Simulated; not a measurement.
# P3Ag3Ca3, a composed functional: a self-consistent calculation at fixed positions

Program: an electronic-structure code (development build), plane waves with its own PAW datasets. The cell is a slab in vacuum. It was generated, and needn't be a real material.

## Input

Lengths are in Å, energies in eV and positions fractional. Keys for the starting density, mixing and convergence are left out.

```yaml
crystal:
  lattice:
    - [7.195728, 0.0, 0.0]
    - [-3.567863, 6.063551, 0.0]
    - [0.0, 0.0, 19.21095078]
  atoms:
    - { symbol: P, position: [0.320357, 0.648115, 0.44245598] }
    - { symbol: P, position: [0.667138, 0.332641, 0.44753936] }
    - { symbol: Ag, position: [0.241772, 0.994457, 0.44889849] }
    - { symbol: Ag, position: [0.734664, 0.738949, 0.44281263] }
    - { symbol: Ag, position: [0.988796, 0.255087, 0.44688039] }
    - { symbol: Ca, position: [0.590718, 0.017164, 0.54944356] }
    - { symbol: Ca, position: [0.415468, 0.416438, 0.5501814] }
    - { symbol: Ca, position: [0.990441, 0.585198, 0.55682196] }
    - { symbol: P, position: [0.98965, 0.990067, 0.55754402] }
kpoints:
  mp_grid: { grid: [3, 3, 1], shift: [0.0, 0.0, 0.0] }
magnetization:
  spin_polarized: false
scf:
  occupations: { method: fermi_dirac }
  lower_state_search: "off"
hamiltonian:
  pseudopotentials: { kind: paw }
  xc:
    exchange: { pbe: { weight: 1.0, kappa: 0.576, mu: 0.2585 } }
    correlation: { pbe: { weight: 1.0, beta: 0.0349 } }
efield:
  axis: 3
  dipole_correction: true
basis:
  ecutwfc: 420
```

## Result

- Free energy: -30660.5182 eV per cell, -3406.7242 eV per atom (its zero depends on the PAW datasets)
- Energy extrapolated to zero smearing: -30660.4802 eV per cell
- Valence electrons: 102
- k-points at the start of the run: 5
- Spin: not polarised

Electrons near each atom are the smooth valence density's integral over a sphere (radii in Å: P 1.39, Ag 1.40, Ca 1.40). The spheres may overlap, only waves up to 11 Å⁻¹ are summed, and the values aren't ionic charges.

| Atom | Electrons |
|---|---|
| P 1 | 4.27 |
| P 2 | 4.34 |
| Ag 3 | 17.96 |
| Ag 4 | 17.97 |
| Ag 5 | 18.02 |
| Ca 6 | 8.47 |
| Ca 7 | 8.45 |
| Ca 8 | 8.45 |
| P 9 | 4.29 |

Long-wave Fourier components of the smooth valence density, as its integral over the cell times exp(-iG·r), in electrons:

| h k l | d, Å | Re | Im |
|---|---|---|---|
| 0 0 1 | 19.211 | -94.8 | -11.0 |
| 0 0 2 | 9.605 | 75.0 | 20.2 |
| 0 0 3 | 6.404 | -47.6 | -26.2 |
| 1 0 0 | 6.202 | 10.8 | 2.05 |
| 1 -1 0 | 6.175 | 9.81 | -0.45 |
| 0 1 0 | 6.064 | 8.97 | -0.28 |
| 1 0 1 | 5.902 | -9.45 | -5.58 |
| 1 0 -1 | 5.902 | -10.4 | 2.11 |
| 1 -1 1 | 5.879 | -8.10 | -4.14 |
| 1 -1 -1 | 5.879 | -9.98 | 5.08 |
| 0 1 1 | 5.782 | -7.93 | -3.33 |
| 0 1 -1 | 5.782 | -9.10 | 4.33 |
| 1 0 2 | 5.210 | 6.72 | 8.32 |
| 1 0 -2 | 5.210 | 8.31 | -6.56 |

This state isn't known to be the ground state.
